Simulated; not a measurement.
# Co2B2Ce, a composed functional: a self-consistent calculation at fixed positions

Program: an electronic-structure code (development build), plane waves with its own PAW datasets. The cell is a known structure type with other elements put in, then strained and with its atoms displaced. It was generated, and needn't be a real material.

## Input

Lengths are in Å, energies in eV and positions fractional. Keys for the starting density, mixing and convergence are left out.

```yaml
crystal:
  lattice:
    - [-0.065821, 3.595953, 0.01506]
    - [3.673257, -0.065821, 0.049252]
    - [1.736783, 1.744599, -4.98961]
  atoms:
    - { symbol: Co, position: [0.755022, 0.246214, 0.489989] }
    - { symbol: Co, position: [0.24496, 0.756476, 0.50792] }
    - { symbol: B, position: [0.364791, 0.3742, 0.247825] }
    - { symbol: B, position: [0.635232, 0.623275, 0.737097] }
    - { symbol: Ce, position: [0.004812, 0.009098, 0.991092] }
kpoints:
  mp_grid: { grid: [4, 3, 2], shift: [0, 0, 0] }
magnetization:
  spin_polarized: false
scf:
  occupations: { method: cold, width: 0.0431 }
hamiltonian:
  pseudopotentials: { kind: paw }
  xc: { exchange: pbe, correlation: pbe, exx: { coeff: 0.317 } }
basis:
  ecutwfc: 420
```

## Result

The hybrid ran on the mesh above. Its free energy and density were then corrected to a 5×5×4 mesh, by adding the change that a PBE run showed between the two meshes.

- Free energy: -17136.9672 eV per cell, -3427.3934 eV per atom (its zero depends on the PAW datasets)
- Valence electrons: 52
- k-points at the start of the run: 14
- Spin: not polarised

Electrons near each atom are the smooth valence density's integral over a sphere (radii in Å: Co 1.39, B 1.15, Ce 1.40). The spheres may overlap, only waves up to 11 Å⁻¹ are summed, and the values aren't ionic charges.

| Atom | Electrons |
|---|---|
| Co 1 | 17.07 |
| Co 2 | 17.07 |
| B 3 | 2.63 |
| B 4 | 2.67 |
| Ce 5 | 9.22 |

Long-wave Fourier components of the smooth valence density, as its integral over the cell times exp(-iG·r), in electrons:

| h k l | d, Å | Re | Im |
|---|---|---|---|
| 0 0 1 | 5.020 | -22.4 | 0.26 |
| 0 1 0 | 3.478 | 4.06 | -0.35 |
| 0 1 1 | 3.418 | 0.83 | -0.14 |
| 1 0 0 | 3.393 | 4.13 | -0.17 |
| 1 0 1 | 3.374 | 3.68 | 0.02 |
| 1 -1 0 | 2.616 | -18.0 | -0.13 |
| 1 1 1 | 2.522 | -17.9 | 0.06 |
| 0 0 2 | 2.510 | 23.5 | 0.43 |
| 0 1 -1 | 2.507 | 4.83 | -0.40 |
| 1 0 -1 | 2.460 | 2.16 | -0.29 |
| 0 1 2 | 2.441 | 7.27 | 0.29 |
| 1 0 2 | 2.438 | 2.10 | 0.32 |
| 1 -1 1 | 2.332 | 24.0 | 0.52 |
| 1 -1 -1 | 2.308 | 23.5 | -0.02 |

This state isn't known to be the ground state.
